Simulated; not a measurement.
# V2P2, PBE: a self-consistent calculation at fixed positions

Program: an electronic-structure code (development build), plane waves with its own PAW datasets. The cell is a known structure type with other elements put in, at an estimated volume. It was generated, and needn't be a real material.

## Input

Lengths are in Å, energies in eV and positions fractional. Keys for the starting density, mixing and convergence are left out.

```yaml
crystal:
  lattice:
    - [1.81038086, 3.13566914, 0.0]
    - [-1.81038086, 3.13566914, 0.0]
    - [0.0, 0.0, 5.04298814]
  atoms:
    - { symbol: V, position: [0.0, 0.0, 0.0], spin: 2, spin_axis: [1.0, 0.0, 0.0] }
    - { symbol: V, position: [0.0, 0.0, 0.5], spin: 2, spin_axis: [1.0, 0.0, 0.0] }
    - { symbol: P, position: [0.3333, 0.3334, 0.25] }
    - { symbol: P, position: [0.6666, 0.6667, 0.75] }
kpoints:
  mp_grid: { grid: [6, 6, 4], shift: [0.0, 0.0, 0.0] }
magnetization:
  noncollinear: true
  spin_orbit: false
  spin_spiral: { q: [0.0, 0.0, 0.0] }
scf:
  occupations: { method: fermi_dirac }
hamiltonian:
  pseudopotentials: { kind: paw }
  xc: pbe
basis:
  ecutwfc: 420
```

## Result

- Free energy: -7338.5595 eV per cell, -1834.6399 eV per atom (its zero depends on the PAW datasets)
- Energy extrapolated to zero smearing: -7338.4892 eV per cell
- Valence electrons: 36
- k-points at the start of the run: 39
- Spin: spinor wavefunctions

Electrons near each atom are the smooth valence density's integral over a sphere (radii in Å: V 1.40, P 1.39). The spheres may overlap, only waves up to 11 Å⁻¹ are summed, and the values aren't ionic charges. The spin moments are the program's own, under a smooth weight round each atom that overlaps its neighbours', so an atom can show some of a neighbour's spin and they needn't add up to the total. Each is in the spiral's frame at its atom.

| Atom | Electrons | Spin moment (x, y, z), μB |
|---|---|---|
| V 1 | 12.63 | 0.34, 0.00, 0.00 |
| V 2 | 12.63 | 0.34, 0.00, 0.00 |
| P 3 | 4.89 | 0.01, 0.00, 0.00 |
| P 4 | 4.89 | 0.01, 0.00, 0.00 |

Long-wave Fourier components of the smooth valence density, as its integral over the cell times exp(-iG·r), in electrons:

| h k l | d, Å | Re | Im |
|---|---|---|---|
| 0 1 0 | 3.136 | 15.3 | 0.00 |
| 1 0 0 | 3.136 | 15.3 | 0.00 |
| 1 1 0 | 3.136 | 15.3 | 0.00 |
| 0 1 1 | 2.663 | -2.26 | 0.00 |
| 0 1 -1 | 2.663 | 2.26 | 0.00 |
| 1 0 1 | 2.663 | -2.26 | 0.00 |
| 1 0 -1 | 2.663 | 2.26 | 0.00 |
| 1 1 1 | 2.663 | 2.26 | 0.00 |
| 1 1 -1 | 2.663 | -2.26 | 0.00 |
| 0 0 2 | 2.522 | 12.0 | 0.00 |
| 0 1 2 | 1.965 | 11.3 | 0.00 |
| 0 1 -2 | 1.965 | 11.3 | 0.00 |
| 1 0 2 | 1.965 | 11.3 | 0.00 |
| 1 0 -2 | 1.965 | 11.3 | 0.00 |

This state isn't known to be the ground state.
